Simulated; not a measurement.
# BSe, PBE: a self-consistent calculation at fixed positions

Program: an electronic-structure code (development build), plane waves with its own PAW datasets. The cell is a known structure type with other elements put in, at an estimated volume. It was generated, and needn't be a real material.

## Input

Lengths are in Å, energies in eV and positions fractional. Keys for the starting density, mixing and convergence are left out.

```yaml
crystal:
  lattice:
    - [0.0, 2.678068, 2.678068]
    - [2.678068, 0.0, 2.678068]
    - [2.678068, 2.678068, 0.0]
  atoms:
    - { symbol: B, position: [0.0, 0.0, 0.0] }
    - { symbol: Se, position: [0.25, 0.25, 0.25] }
kpoints:
  mp_grid: { grid: [6, 6, 6], shift: [0.0, 0.0, 0.0] }
magnetization:
  spin_polarized: false
scf:
  occupations: { method: fermi_dirac }
  lower_state_search: "off"
hamiltonian:
  pseudopotentials: { kind: paw }
  xc: pbe
basis:
  ecutwfc: 420
```

## Result

- Free energy: -5622.9738 eV per cell, -2811.4869 eV per atom (its zero depends on the PAW datasets)
- Energy extrapolated to zero smearing: -5622.9397 eV per cell
- Valence electrons: 19
- k-points at the start of the run: 16
- Spin: not polarised

Electrons near each atom are the smooth valence density's integral over a sphere (radii in Å: B 1.15, Se 1.40). The spheres may overlap, only waves up to 11 Å⁻¹ are summed, and the values aren't ionic charges.

| Atom | Electrons |
|---|---|
| B 1 | 2.42 |
| Se 2 | 14.95 |

Long-wave Fourier components of the smooth valence density, as its integral over the cell times exp(-iG·r), in electrons:

| h k l | d, Å | Re | Im |
|---|---|---|---|
| 0 1 0 | 3.092 | 1.34 | -11.0 |
| 1 0 0 | 3.092 | 1.34 | -11.0 |
| 1 1 1 | 3.092 | 1.34 | 11.0 |
| 0 0 1 | 3.092 | 1.34 | -11.0 |
| 0 1 1 | 2.678 | -8.99 | 0.00 |
| 1 0 1 | 2.678 | -8.99 | 0.00 |
| 1 1 0 | 2.678 | -8.99 | 0.00 |
| 0 1 -1 | 1.894 | 7.68 | 0.00 |
| 1 0 -1 | 1.894 | 7.68 | 0.00 |
| 1 1 2 | 1.894 | 7.68 | 0.00 |
| 1 2 1 | 1.894 | 7.68 | 0.00 |
| 1 -1 0 | 1.894 | 7.68 | 0.00 |
| 2 1 1 | 1.894 | 7.68 | 0.00 |
| 2 2 1 | 1.615 | 0.06 | -6.14 |

This state isn't known to be the ground state.
